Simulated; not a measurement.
# Er2Cl2O4H4, r2SCAN: a self-consistent calculation at fixed positions

Program: an electronic-structure code (development build), plane waves with its own PAW datasets. The cell is disordered. It was generated, and needn't be a real material. It carries a charge of -1 e.

## Input

Lengths are in Å, energies in eV and positions fractional. Keys for the starting density, mixing and convergence are left out.

```yaml
crystal:
  lattice:
    - [4.656343, 0.759879, -0.082474]
    - [0.493323, 5.752179, 0.098093]
    - [-1.120093, 0.317528, 5.538324]
  atoms:
    - { symbol: Er, position: [0.671825, 0.954095, 0.916468] }
    - { symbol: Er, position: [0.1437, 0.250432, 0.386438] }
    - { symbol: Cl, position: [0.521413, 0.481632, 0.769572] }
    - { symbol: Cl, position: [0.273325, 0.620583, 0.075854] }
    - { symbol: O, position: [0.712639, 0.021027, 0.388472] }
    - { symbol: O, position: [0.671697, 0.639939, 0.308027] }
    - { symbol: H, position: [0.929964, 0.762864, 0.500599] }
    - { symbol: H, position: [0.193717, 0.964459, 0.079185] }
    - { symbol: O, position: [0.119873, 0.252988, 0.87497] }
    - { symbol: O, position: [0.037201, 0.56689, 0.734901] }
    - { symbol: H, position: [0.181829, 0.830407, 0.791869] }
    - { symbol: H, position: [0.853143, 0.51711, 0.020738] }
kpoints:
  mp_grid: { grid: [4, 3, 3], shift: [0.5, 0.5, 0.0] }
magnetization:
  spin_polarized: false
scf:
  occupations: { method: fermi_dirac, width: 0.0667 }
  lower_state_search: standard
hamiltonian:
  pseudopotentials: { kind: paw }
  xc: r2scan
total_charge: -1
basis:
  ecutwfc: 500
```

## Result

- Free energy: -28679.5671 eV per cell, -2389.9639 eV per atom (its zero depends on the PAW datasets)
- Energy extrapolated to zero smearing: -28679.3311 eV per cell
- Valence electrons: 87
- k-points at the start of the run: 18
- Spin: not polarised

Electrons near each atom are the smooth valence density's integral over a sphere (radii in Å: Er 1.40, Cl 1.28, O 0.95, H 0.66). The spheres may overlap, only waves up to 11 Å⁻¹ are summed, and the values aren't ionic charges.

| Atom | Electrons |
|---|---|
| Er 1 | 19.86 |
| Er 2 | 19.83 |
| Cl 3 | 6.35 |
| Cl 4 | 6.38 |
| O 5 | 5.53 |
| O 6 | 5.46 |
| H 7 | 0.45 |
| H 8 | 0.58 |
| O 9 | 5.45 |
| O 10 | 5.52 |
| H 11 | 0.57 |
| H 12 | 0.51 |

Long-wave Fourier components of the smooth valence density, as the integral over the cell of the density times exp(-iG·r), in electrons:

| h k l | d, Å | Re | Im |
|---|---|---|---|
| 0 1 0 | 5.564 | 5.66 | -8.20 |
| 0 0 1 | 5.507 | 5.90 | 1.05 |
| 1 0 0 | 4.459 | 3.77 | 2.02 |
| 0 1 1 | 4.151 | 0.92 | 15.2 |
| 1 1 0 | 4.032 | -26.3 | 3.51 |
| 1 0 -1 | 3.922 | -4.45 | 14.7 |
| 0 1 -1 | 3.714 | 14.9 | 13.9 |
| 1 1 -1 | 3.461 | 14.8 | 11.1 |
| 1 0 1 | 3.139 | -16.5 | 6.08 |
| 1 -1 0 | 3.106 | 11.3 | 29.4 |
| 1 1 1 | 3.079 | -9.78 | 13.5 |
| 1 -1 -1 | 2.999 | -12.3 | 16.7 |
| 0 2 0 | 2.782 | 3.15 | -2.24 |
| 0 0 2 | 2.753 | 1.84 | 33.8 |

This state isn't known to be the ground state. Spin polarisation was switched off, and a magnetic state may lie much lower.
